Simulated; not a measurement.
# Mg2W2O8, PBE: a self-consistent calculation at fixed positions

Program: an electronic-structure code (development build), plane waves with its own PAW datasets. The cell is strained, with displaced atoms. It was generated, and needn't be a real material.

## Input

Lengths are in Å, energies in eV and positions fractional. Keys for the starting density, mixing and convergence are left out.

```yaml
crystal:
  lattice:
    - [4.635645, 0.03482, -0.055937]
    - [0.042151, 5.745915, -0.092768]
    - [-0.13793, -0.08117, 4.926606]
  atoms:
    - { symbol: Mg, position: [0.496291, 0.672975, 0.249488] }
    - { symbol: Mg, position: [0.50791, 0.332314, 0.752372] }
    - { symbol: W, position: [0.005571, 0.182595, 0.24548] }
    - { symbol: W, position: [0.004171, 0.813162, 0.760544] }
    - { symbol: O, position: [0.228176, 0.107556, 0.935765] }
    - { symbol: O, position: [0.778419, 0.106658, 0.56618] }
    - { symbol: O, position: [0.784472, 0.885471, 0.060855] }
    - { symbol: O, position: [0.229891, 0.899714, 0.441297] }
    - { symbol: O, position: [0.255577, 0.368956, 0.394756] }
    - { symbol: O, position: [0.754002, 0.369996, 0.100797] }
    - { symbol: O, position: [0.742762, 0.624448, 0.603473] }
    - { symbol: O, position: [0.269808, 0.620929, 0.898684] }
kpoints:
  mp_grid: { grid: [4, 3, 4], shift: [0.0, 0.0, 0.0] }
magnetization:
  spin_polarized: false
scf:
  occupations: { method: fermi_dirac }
  lower_state_search: "off"
hamiltonian:
  pseudopotentials: { kind: paw }
  xc: pbe
basis:
  ecutwfc: 420
```

## Result

- Free energy: -29165.5338 eV per cell, -2430.4611 eV per atom (its zero depends on the PAW datasets)
- Energy extrapolated to zero smearing: -29165.5338 eV per cell
- Valence electrons: 96
- k-points at the start of the run: 26
- Spin: not polarised

Electrons near each atom are the smooth valence density's integral over a sphere (radii in Å: Mg 1.40, W 1.40, O 0.95). The spheres may overlap, only waves up to 11 Å⁻¹ are summed, and the values aren't ionic charges.

| Atom | Electrons |
|---|---|
| Mg 1 | 9.53 |
| Mg 2 | 9.59 |
| W 3 | 13.93 |
| W 4 | 13.65 |
| O 5 | 5.79 |
| O 6 | 5.75 |
| O 7 | 5.81 |
| O 8 | 5.76 |
| O 9 | 5.89 |
| O 10 | 5.89 |
| O 11 | 5.83 |
| O 12 | 5.86 |

Long-wave Fourier components of the smooth valence density, as its integral over the cell times exp(-iG·r), in electrons:

| h k l | d, Å | Re | Im |
|---|---|---|---|
| 0 1 0 | 5.743 | 2.46 | -0.13 |
| 0 0 1 | 4.923 | 1.20 | 0.31 |
| 1 0 0 | 4.632 | 6.15 | -0.48 |
| 0 1 -1 | 3.799 | 6.13 | 0.81 |
| 0 1 1 | 3.679 | -6.33 | 0.04 |
| 1 1 0 | 3.630 | 17.2 | -1.14 |
| 1 -1 0 | 3.582 | 17.0 | -0.13 |
| 1 0 -1 | 3.442 | 1.64 | 0.56 |
| 1 0 1 | 3.308 | -0.08 | -0.42 |
| 1 1 -1 | 2.996 | 24.7 | -0.39 |
| 1 -1 -1 | 2.911 | -23.4 | 0.29 |
| 1 -1 1 | 2.882 | 24.3 | -0.38 |
| 0 2 0 | 2.872 | -13.4 | -0.06 |
| 1 1 1 | 2.852 | -22.7 | 1.63 |

This state isn't known to be the ground state.
